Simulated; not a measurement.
# Cd2Cr2P8, r2SCAN: a self-consistent calculation at fixed positions

Program: an electronic-structure code (development build), plane waves with its own PAW datasets. The cell is a known structure type with other elements put in, at an estimated volume. It was generated, and needn't be a real material.

## Input

Lengths are in Å, energies in eV and positions fractional. Keys for the starting density, mixing and convergence are left out.

```yaml
crystal:
  lattice:
    - [3.329391, 5.114879, 0.0]
    - [3.329391, -5.114879, 0.0]
    - [0.0, 0.0, -8.122355]
  atoms:
    - { symbol: Cd, position: [0.0, 0.0, 0.0] }
    - { symbol: Cd, position: [0.0, 0.0, 0.5] }
    - { symbol: Cr, position: [0.355, 0.645, 0.75] }
    - { symbol: Cr, position: [0.645, 0.355, 0.25] }
    - { symbol: P, position: [0.24, 0.76, 0.97] }
    - { symbol: P, position: [0.76, 0.24, 0.47] }
    - { symbol: P, position: [0.76, 0.24, 0.03] }
    - { symbol: P, position: [0.24, 0.76, 0.53] }
    - { symbol: P, position: [0.24, 0.28, 0.75] }
    - { symbol: P, position: [0.76, 0.72, 0.25] }
    - { symbol: P, position: [0.28, 0.24, 0.25] }
    - { symbol: P, position: [0.72, 0.76, 0.75] }
kpoints:
  mp_grid: { grid: [3, 3, 3], shift: [0.5, 0.5, 0.5] }
magnetization:
  spin_polarized: false
scf:
  occupations: { method: fermi_dirac }
  lower_state_search: "off"
hamiltonian:
  pseudopotentials: { kind: paw }
  xc: r2scan
basis:
  ecutwfc: 500
```

## Result

- Free energy: -29365.8329 eV per cell, -2447.1527 eV per atom (its zero depends on the PAW datasets)
- Energy extrapolated to zero smearing: -29365.7085 eV per cell
- Valence electrons: 108
- k-points at the start of the run: 8
- Spin: not polarised

Electrons near each atom are the smooth valence density's integral over a sphere (radii in Å: Cd 1.40, Cr 1.40, P 1.39). The spheres may overlap, only waves up to 11 Å⁻¹ are summed, and the values aren't ionic charges.

| Atom | Electrons |
|---|---|
| Cd 1 | 18.93 |
| Cd 2 | 18.93 |
| Cr 3 | 14.44 |
| Cr 4 | 14.44 |
| P 5 | 4.36 |
| P 6 | 4.36 |
| P 7 | 4.36 |
| P 8 | 4.36 |
| P 9 | 4.51 |
| P 10 | 4.51 |
| P 11 | 4.51 |
| P 12 | 4.51 |

Long-wave Fourier components of the smooth valence density, as its integral over the cell times exp(-iG·r), in electrons:

| h k l | d, Å | Re | Im |
|---|---|---|---|
| 0 1 0 | 5.581 | 19.9 | 0.00 |
| 1 0 0 | 5.581 | 19.9 | 0.00 |
| 1 -1 0 | 5.115 | 27.8 | 0.00 |
| 0 1 1 | 4.600 | -20.9 | 0.00 |
| 0 1 -1 | 4.600 | 20.9 | 0.00 |
| 1 0 1 | 4.600 | 20.9 | 0.00 |
| 1 0 -1 | 4.600 | -20.9 | 0.00 |
| 1 -1 1 | 4.328 | -24.7 | 0.00 |
| 1 -1 -1 | 4.328 | 24.7 | 0.00 |
| 0 0 2 | 4.061 | 8.48 | 0.00 |
| 1 1 0 | 3.329 | 48.9 | 0.00 |
| 0 1 2 | 3.284 | 41.6 | 0.00 |
| 0 1 -2 | 3.284 | 41.6 | 0.00 |
| 1 0 2 | 3.284 | 41.6 | 0.00 |

This state isn't known to be the ground state.
